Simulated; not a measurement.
# B4Dy, PBE: a self-consistent calculation at fixed positions

Program: an electronic-structure code (development build), plane waves with its own PAW datasets. The cell is a known structure type with other elements put in, then strained and with its atoms displaced. It was generated, and needn't be a real material.

## Input

Lengths are in Å, energies in eV and positions fractional. Keys for the starting density, mixing and convergence are left out.

```yaml
crystal:
  lattice:
    - [-0.018069, 3.388822, 0.06865]
    - [3.376288, -0.018069, 0.045562]
    - [1.619391, 1.595397, -4.272431]
  atoms:
    - { symbol: B, position: [0.352271, 0.34289, 0.273848] }
    - { symbol: B, position: [0.633728, 0.627366, 0.75035] }
    - { symbol: B, position: [0.746188, 0.263099, 0.502629] }
    - { symbol: B, position: [0.252207, 0.735665, 0.515696] }
    - { symbol: Dy, position: [0.984633, 0.999334, 0.00842] }
kpoints:
  mp_grid: { grid: [6, 6, 4], shift: [0.0, 0.0, 0.5] }
magnetization:
  spin_polarized: true
scf:
  occupations: { method: gaussian, width: 0.0338 }
hamiltonian:
  pseudopotentials: { kind: paw }
  xc: pbe
basis:
  ecutwfc: 420
```

## Result

- Free energy: -11228.9251 eV per cell, -2245.7850 eV per atom (its zero depends on the PAW datasets)
- Energy extrapolated to zero smearing: -11228.9242 eV per cell
- Valence electrons: 32
- k-points at the start of the run: 72
- Spin: collinear
- Total spin moment of the cell: about 4.5 μB

Electrons near each atom are the smooth valence density's integral over a sphere (radii in Å: B 1.15, Dy 1.40). The spheres may overlap, only waves up to 11 Å⁻¹ are summed, and the values aren't ionic charges. The spin moments are the program's own, from other spheres that don't overlap.

| Atom | Electrons | Spin moment, μB |
|---|---|---|
| B 1 | 2.91 | -0.02 |
| B 2 | 2.90 | -0.02 |
| B 3 | 2.83 | -0.01 |
| B 4 | 2.83 | -0.01 |
| Dy 5 | 18.15 | 4.60 |

Long-wave Fourier components of the smooth valence density, as its integral over the cell times exp(-iG·r), in electrons:

| h k l | d, Å | Re | Im |
|---|---|---|---|
| 0 0 1 | 4.326 | 11.3 | -0.57 |
| 1 0 0 | 3.199 | 11.2 | 1.20 |
| 0 1 0 | 3.174 | 11.0 | -0.13 |
| 0 1 1 | 3.115 | 10.9 | -0.68 |
| 1 0 1 | 3.110 | 11.0 | 0.63 |
| 1 -1 0 | 2.405 | 10.4 | 0.86 |
| 1 1 1 | 2.377 | 10.2 | 0.70 |
| 1 0 -1 | 2.242 | 10.8 | 1.60 |
| 0 1 -1 | 2.223 | 11.0 | 0.78 |
| 0 1 2 | 2.163 | 10.3 | -1.00 |
| 0 0 2 | 2.163 | 9.13 | -0.92 |
| 1 0 2 | 2.152 | 10.1 | -0.17 |
| 1 1 0 | 2.127 | 10.1 | 0.88 |
| 1 -1 -1 | 2.110 | 10.1 | 1.38 |

This state isn't known to be the ground state. An open f shell has many self-consistent states, and a run often ends in a higher one.
